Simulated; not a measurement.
# B2Fe2O6, r2SCAN: a self-consistent calculation at fixed positions

Program: an electronic-structure code (development build), plane waves with its own PAW datasets. The cell is a known structure type with other elements put in, at an estimated volume. It was generated, and needn't be a real material.

## Input

Lengths are in Å, energies in eV and positions fractional. Keys for the starting density, mixing and convergence are left out.

```yaml
crystal:
  lattice:
    - [2.958445, 0.0, 0.0]
    - [-1.479222, 2.562091, 0.0]
    - [0.0, 0.0, 10.826289]
  atoms:
    - { symbol: B, position: [0.0, 0.0, 0.0] }
    - { symbol: B, position: [0.0, 0.0, 0.5] }
    - { symbol: Fe, position: [0.66667, 0.33333, 0.25] }
    - { symbol: Fe, position: [0.33333, 0.66667, 0.75] }
    - { symbol: O, position: [0.66667, 0.33333, 0.085] }
    - { symbol: O, position: [0.33333, 0.66667, 0.585] }
    - { symbol: O, position: [0.66667, 0.33333, 0.415] }
    - { symbol: O, position: [0.33333, 0.66667, 0.915] }
    - { symbol: O, position: [0.0, 0.0, 0.25] }
    - { symbol: O, position: [0.0, 0.0, 0.75] }
kpoints:
  mp_grid: { grid: [7, 7, 2], shift: [0.0, 0.0, 0.5] }
magnetization:
  spin_polarized: false
scf:
  occupations: { method: fermi_dirac }
  lower_state_search: "off"
hamiltonian:
  pseudopotentials: { kind: paw }
  xc: r2scan
basis:
  ecutwfc: 500
```

## Result

- Free energy: -12686.3544 eV per cell, -1268.6354 eV per atom (its zero depends on the PAW datasets)
- Energy extrapolated to zero smearing: -12686.2558 eV per cell
- Valence electrons: 74
- k-points at the start of the run: 8
- Spin: not polarised

Electrons near each atom are the smooth valence density's integral over a sphere (radii in Å: B 1.15, Fe 1.40, O 0.95). The spheres may overlap, only waves up to 11 Å⁻¹ are summed, and the values aren't ionic charges.

| Atom | Electrons |
|---|---|
| B 1 | 2.24 |
| B 2 | 2.24 |
| Fe 3 | 18.69 |
| Fe 4 | 18.69 |
| O 5 | 5.71 |
| O 6 | 5.71 |
| O 7 | 5.71 |
| O 8 | 5.71 |
| O 9 | 6.02 |
| O 10 | 6.02 |

Long-wave Fourier components of the smooth valence density, as the integral over the cell of the density times exp(-iG·r), in electrons:

| h k l | d, Å | Re | Im |
|---|---|---|---|
| 0 0 2 | 5.413 | -24.3 | 0.00 |
| 0 0 4 | 2.707 | 22.3 | 0.00 |
| 0 1 0 | 2.562 | -8.71 | 0.00 |
| 1 0 0 | 2.562 | -8.71 | 0.00 |
| 1 -1 0 | 2.562 | -8.71 | 0.00 |
| 0 1 1 | 2.493 | -24.4 | 0.00 |
| 0 1 -1 | 2.493 | 24.4 | 0.00 |
| 1 0 1 | 2.493 | 24.4 | 0.00 |
| 1 0 -1 | 2.493 | -24.4 | 0.00 |
| 1 -1 1 | 2.493 | -24.4 | 0.00 |
| 1 -1 -1 | 2.493 | 24.4 | 0.00 |
| 0 1 2 | 2.316 | -0.07 | 0.00 |
| 0 1 -2 | 2.316 | -0.07 | 0.00 |
| 1 0 2 | 2.316 | -0.07 | 0.00 |

This state isn't known to be the ground state. Spin polarisation was switched off, and a magnetic state may lie much lower.
